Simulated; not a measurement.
# F6CuSn, r2SCAN: a self-consistent calculation at fixed positions

Program: an electronic-structure code (development build), plane waves with its own PAW datasets. The cell is strained, with displaced atoms. It was generated, and needn't be a real material.

## Input

Lengths are in Å, energies in eV and positions fractional. Keys for the starting density, mixing and convergence are left out.

```yaml
crystal:
  lattice:
    - [2.49141, 4.355262, -0.001208]
    - [-2.493427, 4.356427, -0.054808]
    - [-2.444622, 1.423486, 4.405392]
  atoms:
    - { symbol: F, position: [0.375135, 0.583681, 0.211357], spin: 0.6 }
    - { symbol: F, position: [0.012354, 0.173618, 0.215524], spin: 0.6 }
    - { symbol: F, position: [0.785379, 0.760452, 0.242536], spin: 0.6 }
    - { symbol: F, position: [0.646087, 0.402169, 0.78834], spin: 0.6 }
    - { symbol: F, position: [0.015068, 0.794988, 0.761389], spin: 0.6 }
    - { symbol: F, position: [0.211117, 0.211994, 0.795854], spin: 0.6 }
    - { symbol: Cu, position: [0.481379, 0.027097, 0.452484], spin: -0.58 }
    - { symbol: Sn, position: [0.052039, 0.97059, 0.020941], spin: 0.6 }
kpoints:
  mp_grid: { grid: [4, 5, 4], shift: [0.5, 0.5, 0.5] }
magnetization:
  spin_polarized: true
scf:
  occupations: { method: fermi_dirac }
  lower_state_search: "off"
hamiltonian:
  pseudopotentials: { kind: paw }
  xc: r2scan
basis:
  ecutwfc: 500
```

## Result

- Free energy: -17522.1272 eV per cell, -2190.2659 eV per atom (its zero depends on the PAW datasets)
- Valence electrons: 75
- Spin: collinear
- Total spin moment of the cell: about -1.0 μB

Electrons near each atom are the smooth valence density's integral over a sphere (radii in Å: F 0.96, Cu 1.40, Sn 1.40). The spheres may overlap, only waves up to 11 Å⁻¹ are summed, and the values aren't ionic charges. The spin moments are the program's own, from other spheres that don't overlap.

| Atom | Electrons | Spin moment, μB |
|---|---|---|
| F 1 | 7.11 | -0.01 |
| F 2 | 6.94 | -0.02 |
| F 3 | 6.69 | -0.12 |
| F 4 | 6.81 | -0.03 |
| F 5 | 6.74 | -0.05 |
| F 6 | 6.85 | -0.04 |
| Cu 7 | 17.62 | -0.73 |
| Sn 8 | 15.53 | 0.00 |

Long-wave Fourier components of the smooth valence density, as its integral over the cell times exp(-iG·r), in electrons:

| h k l | d, Å | Re | Im |
|---|---|---|---|
| 0 0 1 | 4.441 | 1.60 | -6.09 |
| 1 1 0 | 4.156 | -0.89 | -1.87 |
| 1 0 0 | 4.129 | 0.66 | -5.45 |
| 0 1 1 | 4.085 | -0.14 | -3.64 |
| 0 1 0 | 3.671 | 20.4 | -0.79 |
| 1 1 1 | 3.624 | 21.9 | 0.24 |
| 1 0 -1 | 3.607 | 21.5 | -6.74 |
| 1 1 -1 | 2.662 | 24.3 | -6.48 |
| 1 0 1 | 2.655 | 21.5 | 1.69 |
| 0 1 2 | 2.607 | 25.2 | 3.76 |
| 1 2 1 | 2.509 | 3.66 | -1.58 |
| 2 1 0 | 2.509 | 13.3 | -2.87 |
| 1 -1 -1 | 2.492 | 4.67 | 0.57 |
| 0 1 -1 | 2.295 | -11.4 | 5.79 |

This state isn't known to be the ground state.
